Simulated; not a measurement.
# H4Mg2SnTiNi2, r2SCAN +U: a self-consistent calculation at fixed positions

Program: an electronic-structure code (development build), plane waves with its own PAW datasets. The cell is a stack of two films. It was generated, and needn't be a real material.

## Input

Lengths are in Å, energies in eV and positions fractional. Keys for the starting density, mixing and convergence are left out.

```yaml
crystal:
  lattice:
    - [5.727855, 0.002423, 0.000175]
    - [0.001856, 4.384666, 0.01266]
    - [0.000161, 0.015148, 5.260226]
  atoms:
    - { symbol: H, position: [0.135493, 0.295381, 0.376353] }
    - { symbol: H, position: [0.918321, 0.792972, 0.218846] }
    - { symbol: H, position: [0.413748, 0.683978, 0.227539] }
    - { symbol: H, position: [0.645386, 0.166367, 0.383768] }
    - { symbol: Mg, position: [0.61413, 0.994604, 0.059611] }
    - { symbol: Mg, position: [0.133064, 0.499326, 0.062995] }
    - { symbol: Sn, position: [0.464444, 0.407879, 0.722649] }
    - { symbol: Ti, position: [0.965941, 0.407853, 0.720774], spin: 1.0 }
    - { symbol: Ni, position: [0.725098, 0.882631, 0.707026], spin: 2.0 }
    - { symbol: Ni, position: [0.216434, 0.905688, 0.71485], spin: 2.0 }
kpoints:
  mp_grid: { grid: [3, 4, 4], shift: [0.0, 0.0, 0.0] }
magnetization:
  spin_polarized: true
scf:
  occupations: { method: cold, width: 0.0361 }
hamiltonian:
  pseudopotentials: { kind: paw }
  xc: r2scan
  hubbard:
    projectors: all-electron-ortho-atomic
    sites: [{ species: Ni, l: d, u_eff: 2.63 }]
basis:
  ecutwfc: 500
```

## Result

- Free energy: -24141.5200 eV per cell, -2414.1520 eV per atom (its zero depends on the PAW datasets)
- Energy extrapolated to zero smearing: -24141.5198 eV per cell
- Valence electrons: 86
- k-points at the start of the run: 26
- Spin: collinear
- Total spin moment of the cell: about 1.9 μB

Electrons near each atom are the smooth valence density's integral over a sphere (radii in Å: H 0.66, Mg 1.40, Sn 1.40, Ti 1.40, Ni 1.38). The spheres may overlap, only waves up to 11 Å⁻¹ are summed, and the values aren't ionic charges. The spin moments are the program's own, from other spheres that don't overlap.

| Atom | Electrons | Spin moment, μB |
|---|---|---|
| H 1 | 0.64 | -0.01 |
| H 2 | 0.59 | -0.03 |
| H 3 | 0.64 | 0.00 |
| H 4 | 0.61 | 0.00 |
| Mg 5 | 9.45 | 0.00 |
| Mg 6 | 9.51 | 0.03 |
| Sn 7 | 12.48 | -0.01 |
| Ti 8 | 11.03 | 0.66 |
| Ni 9 | 17.82 | 0.02 |
| Ni 10 | 17.46 | 0.91 |

Long-wave Fourier components of the smooth valence density, as its integral over the cell times exp(-iG·r), in electrons:

| h k l | d, Å | Re | Im |
|---|---|---|---|
| 1 0 0 | 5.728 | -1.22 | -0.93 |
| 0 0 1 | 5.260 | 3.37 | 43.1 |
| 0 1 0 | 4.385 | 8.13 | 8.99 |
| 1 0 1 | 3.874 | -0.70 | -1.54 |
| 1 0 -1 | 3.874 | -0.51 | -1.08 |
| 1 1 0 | 3.483 | -11.2 | 11.0 |
| 1 -1 0 | 3.480 | -6.71 | 10.1 |
| 0 1 1 | 3.378 | -10.4 | 7.01 |
| 0 1 -1 | 3.358 | 4.45 | -9.29 |
| 1 1 1 | 2.910 | -4.19 | 11.9 |
| 1 -1 -1 | 2.909 | -15.4 | 2.09 |
| 1 1 -1 | 2.898 | -12.6 | 5.13 |
| 1 -1 1 | 2.896 | -3.92 | 15.1 |
| 2 0 0 | 2.864 | -10.9 | -17.4 |

A later search on this cell and these settings reached a state 1.5 meV per atom lower, so the state above isn't the ground state.
